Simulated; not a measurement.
# LiCoF6, a composed functional: a self-consistent calculation at fixed positions

Program: an electronic-structure code (development build), plane waves with its own PAW datasets. The cell is a known structure type with other elements put in, then strained and with its atoms displaced. It was generated, and needn't be a real material.

## Input

Lengths are in Å, energies in eV and positions fractional. Keys for the starting density, mixing and convergence are left out.

```yaml
crystal:
  lattice:
    - [2.441568, 4.092772, -0.01767]
    - [-2.619331, 4.195404, -0.129761]
    - [-2.45949, 1.356293, 4.416163]
  atoms:
    - { symbol: Li, position: [0.479609, 0.968274, 0.495917] }
    - { symbol: Co, position: [0.02832, 0.963164, 0.001555] }
    - { symbol: F, position: [0.234303, 0.115997, 0.798771] }
    - { symbol: F, position: [0.62616, 0.479678, 0.842694] }
    - { symbol: F, position: [0.873747, 0.877268, 0.776777] }
    - { symbol: F, position: [0.754855, 0.928567, 0.258083] }
    - { symbol: F, position: [0.436473, 0.548197, 0.229136] }
    - { symbol: F, position: [0.121998, 0.091684, 0.281228] }
kpoints:
  mp_grid: { grid: [3, 3, 2], shift: [0, 0, 0] }
magnetization:
  spin_polarized: false
scf:
  occupations: { method: gaussian, width: 0.179 }
hamiltonian:
  pseudopotentials: { kind: paw }
  xc:
    exchange: pbe
    correlation: pbe
    exx: { coeff: 0.255, omega: 0.302 }
basis:
  ecutwfc: 420
```

## Result

The hybrid ran on the mesh above. Its free energy and density were then corrected to a 5×5×4 mesh, by adding the change that a PBE run showed between the two meshes.

- Free energy: -10170.9639 eV per cell, -1271.3705 eV per atom (its zero depends on the PAW datasets)
- Valence electrons: 62
- k-points at the start of the run: 10
- Spin: not polarised

Electrons near each atom are the smooth valence density's integral over a sphere (radii in Å: Li 1.40, Co 1.39, F 0.96). The spheres may overlap, only waves up to 11 Å⁻¹ are summed, and the values aren't ionic charges.

| Atom | Electrons |
|---|---|
| Li 1 | 4.05 |
| Co 2 | 18.49 |
| F 3 | 6.73 |
| F 4 | 6.59 |
| F 5 | 6.71 |
| F 6 | 6.64 |
| F 7 | 6.57 |
| F 8 | 6.69 |

Long-wave Fourier components of the smooth valence density, as its integral over the cell times exp(-iG·r), in electrons:

| h k l | d, Å | Re | Im |
|---|---|---|---|
| 0 0 1 | 4.492 | 17.6 | -1.54 |
| 0 1 1 | 4.111 | 9.54 | 1.00 |
| 1 0 0 | 4.065 | 11.0 | -0.56 |
| 1 1 0 | 3.995 | 17.9 | -2.40 |
| 0 1 0 | 3.777 | 22.5 | 4.02 |
| 1 0 -1 | 3.557 | 14.4 | -2.67 |
| 1 1 1 | 3.476 | 18.8 | -4.22 |
| 1 0 1 | 2.662 | 8.18 | 1.26 |
| 1 1 -1 | 2.657 | 13.1 | 3.39 |
| 0 1 2 | 2.604 | 7.02 | 3.59 |
| 1 -1 -1 | 2.527 | 2.09 | -7.32 |
| 1 2 1 | 2.465 | 2.79 | 5.11 |
| 2 1 0 | 2.382 | -6.52 | 1.61 |
| 0 1 -1 | 2.356 | 5.06 | 3.05 |

This state isn't known to be the ground state.
